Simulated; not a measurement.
# IrRb2Te6, a composed functional: a self-consistent calculation at fixed positions

Program: an electronic-structure code (development build), plane waves with its own PAW datasets. The cell is a known structure type with other elements put in, at an estimated volume. It was generated, and needn't be a real material.

## Input

Lengths are in Å, energies in eV and positions fractional. Keys for the starting density, mixing and convergence are left out.

```yaml
crystal:
  lattice:
    - [3.662201, 6.343118, 0.0]
    - [-3.662201, 6.343118, 0.0]
    - [0.0, 0.0, 5.87971]
  atoms:
    - { symbol: Ir, position: [0.0, 0.0, 0.5] }
    - { symbol: Rb, position: [0.6667, 0.6666, 0.20338] }
    - { symbol: Rb, position: [0.3333, 0.3334, 0.79662] }
    - { symbol: Te, position: [0.15652, 0.15648, 0.2798] }
    - { symbol: Te, position: [0.687, 0.15652, 0.2798] }
    - { symbol: Te, position: [0.15648, 0.687, 0.2798] }
    - { symbol: Te, position: [0.313, 0.84352, 0.7202] }
    - { symbol: Te, position: [0.84352, 0.84348, 0.7202] }
    - { symbol: Te, position: [0.84348, 0.313, 0.7202] }
kpoints:
  mp_grid: { grid: [2, 2, 2], shift: [0, 0, 0] }
magnetization:
  spin_polarized: false
scf:
  occupations: { method: gaussian, width: 0.0186 }
hamiltonian:
  pseudopotentials: { kind: paw }
  xc: { exchange: pbe, correlation: pbe, exx: { coeff: 0.061 } }
basis:
  ecutwfc: 420
```

## Result

The hybrid ran on the mesh above. Its free energy and density were then corrected to a 3×3×3 mesh, by adding the change that a PBE run showed between the two meshes.

- Free energy: -60353.1759 eV per cell, -6705.9084 eV per atom (its zero depends on the PAW datasets)
- Valence electrons: 131
- k-points at the start of the run: 6
- Spin: not polarised

Electrons near each atom are the smooth valence density's integral over a sphere (radii in Å: Ir 1.40, Rb 1.40, Te 1.40). The spheres may overlap, only waves up to 11 Å⁻¹ are summed, and the values aren't ionic charges.

| Atom | Electrons |
|---|---|
| Ir 1 | 17.26 |
| Rb 2 | 7.49 |
| Rb 3 | 7.49 |
| Te 4 | 14.23 |
| Te 5 | 14.23 |
| Te 6 | 14.22 |
| Te 7 | 14.23 |
| Te 8 | 14.23 |
| Te 9 | 14.22 |

Long-wave Fourier components of the smooth valence density, as its integral over the cell times exp(-iG·r), in electrons:

| h k l | d, Å | Re | Im |
|---|---|---|---|
| 0 1 0 | 6.343 | 27.7 | 0.00 |
| 1 0 0 | 6.343 | 27.7 | 0.00 |
| 1 1 0 | 6.343 | 27.7 | 0.00 |
| 0 0 1 | 5.880 | -25.8 | 0.00 |
| 0 1 1 | 4.312 | -25.6 | 0.00 |
| 0 1 -1 | 4.312 | -10.0 | 0.00 |
| 1 0 1 | 4.312 | -25.5 | 0.00 |
| 1 0 -1 | 4.312 | -10.0 | 0.00 |
| 1 1 1 | 4.312 | -10.0 | 0.00 |
| 1 1 -1 | 4.312 | -25.5 | 0.00 |
| 1 2 0 | 3.662 | 0.94 | -0.01 |
| 1 -1 0 | 3.662 | 0.94 | -0.01 |
| 2 1 0 | 3.662 | 0.96 | 0.01 |
| 0 2 0 | 3.172 | -22.6 | 0.00 |

This state isn't known to be the ground state.
